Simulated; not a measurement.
# Cu2Sr2, r2SCAN +U with spin-orbit coupling: a self-consistent calculation at fixed positions

Program: an electronic-structure code (development build), plane waves with its own PAW datasets. The cell is a known structure type with other elements put in, at an estimated volume. It was generated, and needn't be a real material.

## Input

Lengths are in Å, energies in eV and positions fractional. Keys for the starting density, mixing and convergence are left out.

```yaml
crystal:
  lattice:
    - [4.643842, 0.0, 0.0]
    - [2.321921, -5.520523, 0.0]
    - [0.0, 0.0, -4.121134]
  atoms:
    - { symbol: Cu, position: [0.423, 0.154, 0.75], spin: 1, spin_axis: [0.0, 0.0, -1.0] }
    - { symbol: Cu, position: [0.577, 0.846, 0.25], spin: 1, spin_axis: [0.0, 0.0, -1.0] }
    - { symbol: Sr, position: [0.137, 0.726, 0.75] }
    - { symbol: Sr, position: [0.863, 0.274, 0.25] }
kpoints:
  mp_grid: { grid: [4, 3, 5], shift: [0.0, 0.0, 0.0] }
magnetization:
  noncollinear: true
  spin_orbit: true
scf:
  occupations: { method: fermi_dirac }
hamiltonian:
  pseudopotentials: { kind: paw_fr }
  xc: r2scan
  hubbard:
    projectors: all-electron-ortho-atomic
    sites: [{ species: Cu, l: d, u_eff: 4.44 }]
basis:
  ecutwfc: 500
```

## Result

- Free energy: -20360.0679 eV per cell, -5090.0170 eV per atom (its zero depends on the PAW datasets)
- Energy extrapolated to zero smearing: -20360.0396 eV per cell
- Valence electrons: 58
- k-points at the start of the run: 21
- Spin: spinor wavefunctions, with every site's spin moment under 0.01 μB

Electrons near each atom are the smooth valence density's integral over a sphere (radii in Å: Cu 1.40, Sr 1.40). The spheres may overlap, only waves up to 11 Å⁻¹ are summed, and the values aren't ionic charges.

| Atom | Electrons |
|---|---|
| Cu 1 | 18.44 |
| Cu 2 | 18.44 |
| Sr 3 | 8.08 |
| Sr 4 | 8.08 |

Eigenvalues of the Hubbard occupation matrices (spin and orbital together):

- Cu 1 3d: 0.99 0.99 0.99 0.99 0.99 0.99 0.99 0.99 0.99 0.99
- Cu 2 3d: 0.99 0.99 0.99 0.99 0.99 0.99 0.99 0.99 0.99 0.99

Long-wave Fourier components of the smooth valence density, as the integral over the cell of the density times exp(-iG·r), in electrons:

| h k l | d, Å | Re | Im |
|---|---|---|---|
| 0 1 0 | 5.521 | 17.6 | 0.00 |
| 1 0 0 | 4.281 | -21.0 | 0.00 |
| 1 1 0 | 4.281 | -21.0 | 0.00 |
| 0 1 1 | 3.302 | 15.1 | 0.00 |
| 0 1 -1 | 3.302 | -15.1 | 0.00 |
| 1 0 1 | 2.969 | 20.5 | 0.00 |
| 1 0 -1 | 2.969 | -20.5 | 0.00 |
| 1 1 1 | 2.969 | -20.5 | 0.00 |
| 1 1 -1 | 2.969 | 20.5 | 0.00 |
| 1 2 0 | 2.884 | -10.8 | 0.00 |
| 1 -1 0 | 2.884 | -10.8 | 0.00 |
| 0 2 0 | 2.760 | -18.2 | 0.00 |
| 1 2 1 | 2.363 | -28.9 | 0.00 |
| 1 2 -1 | 2.363 | 28.9 | 0.00 |

This state isn't known to be the ground state.
